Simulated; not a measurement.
# GeTbF6, PBE: a self-consistent calculation at fixed positions

Program: an electronic-structure code (development build), plane waves with its own PAW datasets. The cell is a known structure type with other elements put in, then strained and with its atoms displaced. It was generated, and needn't be a real material.

## Input

Lengths are in Å, energies in eV and positions fractional. Keys for the starting density, mixing and convergence are left out.

```yaml
crystal:
  lattice:
    - [4.754421, 0.000307, -0.001253]
    - [-0.663031, 4.709335, 0.00228]
    - [-0.664609, -0.761547, 4.657365]
  atoms:
    - { symbol: Ge, position: [0.005749, 0.006304, 0.990885], spin: 0.6 }
    - { symbol: Tb, position: [0.497437, 0.507587, 0.500186], spin: -1.0 }
    - { symbol: F, position: [0.738704, 0.751078, 0.084105], spin: 0.6 }
    - { symbol: F, position: [0.085024, 0.740502, 0.740759], spin: 0.6 }
    - { symbol: F, position: [0.743064, 0.093162, 0.73803], spin: 0.6 }
    - { symbol: F, position: [0.261308, 0.260566, 0.91492], spin: 0.6 }
    - { symbol: F, position: [0.264223, 0.907035, 0.257921], spin: 0.6 }
    - { symbol: F, position: [0.907992, 0.261295, 0.248106], spin: 0.6 }
kpoints:
  mp_grid: { grid: [4, 4, 4], shift: [0.0, 0.5, 0.0] }
magnetization:
  spin_polarized: true
scf:
  occupations: { method: fermi_dirac, width: 0.1271 }
hamiltonian:
  pseudopotentials: { kind: paw }
  xc: pbe
basis:
  ecutwfc: 420
```

## Result

- Free energy: -19094.2107 eV per cell, -2386.7763 eV per atom (its zero depends on the PAW datasets)
- Valence electrons: 75
- Spin: collinear
- Total spin moment of the cell: about -5.2 μB

Electrons near each atom are the smooth valence density's integral over a sphere (radii in Å: Ge 1.40, Tb 1.40, F 0.96). The spheres may overlap, only waves up to 11 Å⁻¹ are summed, and the values aren't ionic charges. The spin moments are the program's own, from other spheres that don't overlap.

| Atom | Electrons | Spin moment, μB |
|---|---|---|
| Ge 1 | 16.28 | 0.00 |
| Tb 2 | 16.65 | -5.10 |
| F 3 | 6.77 | 0.00 |
| F 4 | 6.80 | 0.00 |
| F 5 | 6.79 | 0.00 |
| F 6 | 6.82 | 0.00 |
| F 7 | 6.76 | 0.00 |
| F 8 | 6.78 | 0.00 |

Long-wave Fourier components of the smooth valence density, as its integral over the cell times exp(-iG·r), in electrons:

| h k l | d, Å | Re | Im |
|---|---|---|---|
| 0 0 1 | 4.657 | 6.43 | 0.64 |
| 0 1 0 | 4.648 | 5.98 | 0.29 |
| 1 0 0 | 4.646 | 5.61 | -0.36 |
| 1 0 -1 | 3.593 | 22.0 | -1.02 |
| 0 1 -1 | 3.592 | 21.7 | -1.72 |
| 1 -1 0 | 3.589 | 21.1 | 1.28 |
| 0 1 1 | 3.054 | 21.2 | -0.84 |
| 1 0 1 | 3.051 | 20.9 | 0.83 |
| 1 1 0 | 3.048 | 21.0 | -0.74 |
| 1 -1 -1 | 2.844 | 7.13 | -1.18 |
| 1 -1 1 | 2.841 | 7.96 | 0.86 |
| 1 1 -1 | 2.841 | 7.33 | -1.04 |
| 1 1 1 | 2.334 | -26.4 | 0.11 |
| 0 0 2 | 2.329 | 3.69 | 0.07 |

This state isn't known to be the ground state. An open f shell has many self-consistent states, and a run often ends in a higher one.
